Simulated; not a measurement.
# Mn5Gd, r2SCAN: a self-consistent calculation at fixed positions

Program: an electronic-structure code (development build), plane waves with its own PAW datasets. The cell is a known structure type with other elements put in, at an estimated volume. It was generated, and needn't be a real material.

## Input

Lengths are in Å, energies in eV and positions fractional. Keys for the starting density, mixing and convergence are left out.

```yaml
crystal:
  lattice:
    - [2.527085, 4.377035, 0.0]
    - [-2.527085, 4.377035, 0.0]
    - [0.0, 0.0, 4.222082]
  atoms:
    - { symbol: Mn, position: [0.5, 0.5, 0.5] }
    - { symbol: Mn, position: [0.5, 0.0, 0.5] }
    - { symbol: Mn, position: [0.0, 0.5, 0.5] }
    - { symbol: Mn, position: [0.3333, 0.3334, 0.0] }
    - { symbol: Mn, position: [0.6666, 0.6667, 0.0] }
    - { symbol: Gd, position: [0.0, 0.0, 0.0] }
kpoints:
  mp_grid: { grid: [4, 4, 4], shift: [0.0, 0.0, 0.0] }
magnetization:
  spin_polarized: false
scf:
  occupations: { method: fermi_dirac }
  lower_state_search: "off"
hamiltonian:
  pseudopotentials: { kind: paw }
  xc: r2scan
basis:
  ecutwfc: 500
```

## Result

- Free energy: -28853.1369 eV per cell, -4808.8562 eV per atom (its zero depends on the PAW datasets)
- Energy extrapolated to zero smearing: -28852.9202 eV per cell
- Valence electrons: 93
- k-points at the start of the run: 21
- Spin: not polarised

Electrons near each atom are the smooth valence density's integral over a sphere (radii in Å: Mn 1.40, Gd 1.40). The spheres may overlap, only waves up to 11 Å⁻¹ are summed, and the values aren't ionic charges.

| Atom | Electrons |
|---|---|
| Mn 1 | 14.69 |
| Mn 2 | 14.69 |
| Mn 3 | 14.69 |
| Mn 4 | 14.64 |
| Mn 5 | 14.64 |
| Gd 6 | 15.88 |

Long-wave Fourier components of the smooth valence density, as its integral over the cell times exp(-iG·r), in electrons:

| h k l | d, Å | Re | Im |
|---|---|---|---|
| 0 1 0 | 4.377 | -11.4 | 0.00 |
| 1 0 0 | 4.377 | -11.4 | 0.00 |
| 1 1 0 | 4.377 | -11.4 | 0.00 |
| 0 0 1 | 4.222 | 1.00 | 0.00 |
| 0 1 1 | 3.039 | 10.6 | 0.00 |
| 0 1 -1 | 3.039 | 10.6 | 0.00 |
| 1 0 1 | 3.039 | 10.6 | 0.00 |
| 1 0 -1 | 3.039 | 10.6 | 0.00 |
| 1 1 1 | 3.039 | 10.6 | 0.00 |
| 1 1 -1 | 3.039 | 10.6 | 0.00 |
| 1 -1 0 | 2.527 | 18.1 | 0.01 |
| 1 2 0 | 2.527 | 18.1 | -0.01 |
| 2 1 0 | 2.527 | 18.1 | 0.01 |
| 0 2 0 | 2.188 | 23.7 | 0.01 |

A later search on this cell and these settings reached a state 52 meV per atom lower, so the state above isn't the ground state.
